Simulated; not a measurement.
# Br6HfCs2, a composed functional: a self-consistent calculation at fixed positions

Program: an electronic-structure code (development build), plane waves with its own PAW datasets. The cell is a known structure type with other elements put in, at an estimated volume. It was generated, and needn't be a real material.

## Input

Lengths are in Å, energies in eV and positions fractional. Keys for the starting density, mixing and convergence are left out.

```yaml
crystal:
  lattice:
    - [0.0, 5.439744, 5.439744]
    - [5.439744, 0.0, 5.439744]
    - [5.439744, 5.439744, 0.0]
  atoms:
    - { symbol: Br, position: [0.7563, 0.2437, 0.2437] }
    - { symbol: Br, position: [0.2437, 0.7563, 0.2437] }
    - { symbol: Br, position: [0.2437, 0.7563, 0.7563] }
    - { symbol: Br, position: [0.7563, 0.2437, 0.7563] }
    - { symbol: Br, position: [0.2437, 0.2437, 0.7563] }
    - { symbol: Br, position: [0.7563, 0.7563, 0.2437] }
    - { symbol: Hf, position: [0.0, 0.0, 0.0] }
    - { symbol: Cs, position: [0.25, 0.25, 0.25] }
    - { symbol: Cs, position: [0.75, 0.75, 0.75] }
kpoints:
  mp_grid: { grid: [3, 3, 3], shift: [0.0, 0.0, 0.0] }
magnetization:
  spin_polarized: false
scf:
  occupations: { method: fermi_dirac }
  lower_state_search: "off"
hamiltonian:
  pseudopotentials: { kind: paw }
  xc: { exchange: r2scan, correlation: pbesol }
total_charge: -1
basis:
  ecutwfc: 500
```

## Result

- Free energy: -43942.8250 eV per cell, -4882.5361 eV per atom (its zero depends on the PAW datasets)
- Energy extrapolated to zero smearing: -43942.7202 eV per cell
- Valence electrons: 87
- k-points at the start of the run: 4
- Spin: not polarised

Electrons near each atom are the smooth valence density's integral over a sphere (radii in Å: Br 1.40, Hf 1.40, Cs 1.40). The spheres may overlap, only waves up to 11 Å⁻¹ are summed, and the values aren't ionic charges.

| Atom | Electrons |
|---|---|
| Br 1 | 6.20 |
| Br 2 | 6.20 |
| Br 3 | 6.20 |
| Br 4 | 6.20 |
| Br 5 | 6.20 |
| Br 6 | 6.20 |
| Hf 7 | 23.94 |
| Cs 8 | 6.70 |
| Cs 9 | 6.70 |

Long-wave Fourier components of the smooth valence density, as its integral over the cell times exp(-iG·r), in electrons:

| h k l | d, Å | Re | Im |
|---|---|---|---|
| 0 0 1 | 6.281 | 24.5 | 0.00 |
| 0 1 0 | 6.281 | 24.5 | 0.00 |
| 1 0 0 | 6.281 | 24.5 | 0.00 |
| 1 1 1 | 6.281 | 24.5 | 0.00 |
| 0 1 1 | 5.440 | 21.1 | 0.00 |
| 1 0 1 | 5.440 | 21.1 | 0.00 |
| 1 1 0 | 5.440 | 21.1 | 0.00 |
| 0 1 -1 | 3.846 | 20.3 | 0.00 |
| 1 0 -1 | 3.846 | 20.3 | 0.00 |
| 1 1 2 | 3.846 | 20.3 | 0.00 |
| 1 2 1 | 3.846 | 20.3 | 0.00 |
| 1 -1 0 | 3.846 | 20.3 | 0.00 |
| 2 1 1 | 3.846 | 20.3 | 0.00 |
| 0 1 2 | 3.280 | 18.0 | 0.00 |

This state isn't known to be the ground state.
